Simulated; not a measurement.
# SiO6VSr2, r2SCAN: a self-consistent calculation at fixed positions

Program: an electronic-structure code (development build), plane waves with its own PAW datasets. The cell is a known structure type with other elements put in, at an estimated volume. It was generated, and needn't be a real material.

## Input

Lengths are in Å, energies in eV and positions fractional. Keys for the starting density, mixing and convergence are left out.

```yaml
crystal:
  lattice:
    - [0.0, 5.640372, 0.0]
    - [5.640372, 0.0, 0.0]
    - [2.820186, 2.820186, -4.011074]
  atoms:
    - { symbol: Si, position: [0.0, 0.0, 0.0] }
    - { symbol: O, position: [0.2466, 0.2466, 0.0] }
    - { symbol: O, position: [0.2466, 0.7534, 0.0] }
    - { symbol: O, position: [0.7534, 0.7534, 0.0] }
    - { symbol: O, position: [0.7534, 0.2466, 0.0] }
    - { symbol: V, position: [0.5, 0.5, 0.0], spin: 2.0 }
    - { symbol: O, position: [0.2471, 0.2471, 0.5058] }
    - { symbol: O, position: [0.7529, 0.7529, 0.4942] }
    - { symbol: Sr, position: [0.75, 0.25, 0.5] }
    - { symbol: Sr, position: [0.25, 0.75, 0.5] }
kpoints:
  mp_grid: { grid: [4, 4, 5], shift: [0.0, 0.0, 0.0] }
magnetization:
  spin_polarized: true
scf:
  occupations: { method: fermi_dirac }
hamiltonian:
  pseudopotentials: { kind: paw }
  xc: r2scan
basis:
  ecutwfc: 500
```

## Result

- Free energy: -14090.2520 eV per cell, -1409.0252 eV per atom (its zero depends on the PAW datasets)
- Energy extrapolated to zero smearing: -14090.2208 eV per cell
- Valence electrons: 73
- k-points at the start of the run: 27
- Spin: collinear
- Total spin moment of the cell: about 1.0 μB

Electrons near each atom are the smooth valence density's integral over a sphere (radii in Å: Si 1.40, O 0.95, V 1.40, Sr 1.40). The spheres may overlap, only waves up to 11 Å⁻¹ are summed, and the values aren't ionic charges. The spin moments are the program's own, from other spheres that don't overlap.

| Atom | Electrons | Spin moment, μB |
|---|---|---|
| Si 1 | 3.98 | 0.00 |
| O 2 | 5.69 | -0.03 |
| O 3 | 5.70 | -0.01 |
| O 4 | 5.69 | -0.03 |
| O 5 | 5.70 | -0.01 |
| V 6 | 12.51 | 0.91 |
| O 7 | 5.69 | -0.02 |
| O 8 | 5.69 | -0.02 |
| Sr 9 | 7.99 | 0.00 |
| Sr 10 | 7.99 | 0.00 |

Long-wave Fourier components of the smooth valence density, as its integral over the cell times exp(-iG·r), in electrons:

| h k l | d, Å | Re | Im |
|---|---|---|---|
| 0 1 0 | 4.614 | -7.56 | 0.00 |
| 0 1 1 | 4.614 | -7.57 | 0.00 |
| 1 0 0 | 4.614 | -7.56 | 0.00 |
| 1 0 1 | 4.614 | -7.57 | 0.00 |
| 0 0 1 | 4.011 | 9.35 | 0.00 |
| 1 1 1 | 3.988 | 9.36 | 0.00 |
| 1 -1 0 | 3.988 | 9.29 | 0.00 |
| 1 1 0 | 2.828 | 8.24 | 0.00 |
| 1 1 2 | 2.828 | 8.36 | 0.00 |
| 1 -1 1 | 2.828 | 8.28 | 0.00 |
| 1 -1 -1 | 2.828 | 8.28 | 0.00 |
| 0 2 1 | 2.820 | 8.25 | 0.00 |
| 2 0 1 | 2.820 | 8.25 | 0.00 |
| 0 1 2 | 2.416 | -6.65 | 0.00 |

This state isn't known to be the ground state.
